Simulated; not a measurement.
# Y2Te2F8, a composed functional: a self-consistent calculation at fixed positions

Program: an electronic-structure code (development build), plane waves with its own PAW datasets. The cell is a known structure type with other elements put in, at an estimated volume. It was generated, and needn't be a real material.

## Input

Lengths are in Å, energies in eV and positions fractional. Keys for the starting density, mixing and convergence are left out.

```yaml
crystal:
  lattice:
    - [0.0, 5.698773, 0.0]
    - [5.698773, 0.0, 0.0]
    - [2.849386, 2.849386, -5.92629]
  atoms:
    - { symbol: "Y", position: [0.5, 0.5, 0.0] }
    - { symbol: "Y", position: [0.25, 0.75, 0.5] }
    - { symbol: Te, position: [0.0, 0.0, 0.0] }
    - { symbol: Te, position: [0.75, 0.25, 0.5] }
    - { symbol: F, position: [0.225, 0.325, 0.85] }
    - { symbol: F, position: [0.075, 0.175, 0.35] }
    - { symbol: F, position: [0.925, 0.825, 0.85] }
    - { symbol: F, position: [0.575, 0.475, 0.35] }
    - { symbol: F, position: [0.525, 0.925, 0.65] }
    - { symbol: F, position: [0.675, 0.075, 0.15] }
    - { symbol: F, position: [0.825, 0.425, 0.65] }
    - { symbol: F, position: [0.175, 0.775, 0.15] }
kpoints:
  mp_grid: { grid: [4, 4, 3], shift: [0.5, 0.5, 0.0] }
magnetization:
  spin_polarized: false
scf:
  occupations: { method: fermi_dirac }
  lower_state_search: "off"
hamiltonian:
  pseudopotentials: { kind: paw }
  xc: { exchange: { pbe: 0.84, rpbe: 0.16 }, correlation: pbe }
basis:
  ecutwfc: 420
```

## Result

- Free energy: -28123.5224 eV per cell, -2343.6269 eV per atom (its zero depends on the PAW datasets)
- Energy extrapolated to zero smearing: -28123.3487 eV per cell
- Valence electrons: 110
- k-points at the start of the run: 24
- Spin: not polarised

Electrons near each atom are the smooth valence density's integral over a sphere (radii in Å: Y 1.40, Te 1.40, F 0.96). The spheres may overlap, only waves up to 11 Å⁻¹ are summed, and the values aren't ionic charges.

| Atom | Electrons |
|---|---|
| Y 1 | 8.72 |
| Y 2 | 8.72 |
| Te 3 | 15.08 |
| Te 4 | 15.08 |
| F 5 | 6.79 |
| F 6 | 6.79 |
| F 7 | 6.79 |
| F 8 | 6.79 |
| F 9 | 6.79 |
| F 10 | 6.79 |
| F 11 | 6.79 |
| F 12 | 6.79 |

Long-wave Fourier components of the smooth valence density, as its integral over the cell times exp(-iG·r), in electrons:

| h k l | d, Å | Re | Im |
|---|---|---|---|
| 0 1 0 | 5.136 | 8.16 | -8.16 |
| 0 1 1 | 5.136 | 8.16 | 8.16 |
| 1 0 0 | 5.136 | 8.16 | 8.16 |
| 1 0 1 | 5.136 | 8.16 | -8.16 |
| 1 1 0 | 3.332 | 31.8 | 0.00 |
| 1 -1 1 | 3.332 | 31.8 | 0.00 |
| 1 -1 -1 | 3.332 | 31.8 | 0.00 |
| 1 1 2 | 3.332 | 31.8 | 0.00 |
| 0 1 -1 | 3.247 | 11.6 | 11.6 |
| 1 0 -1 | 3.247 | 11.6 | -11.6 |
| 0 1 2 | 3.247 | 11.6 | -11.6 |
| 1 0 2 | 3.247 | 11.6 | 11.6 |
| 0 0 2 | 2.963 | 14.8 | 0.00 |
| 0 2 1 | 2.849 | 0.32 | 0.00 |

This state isn't known to be the ground state.
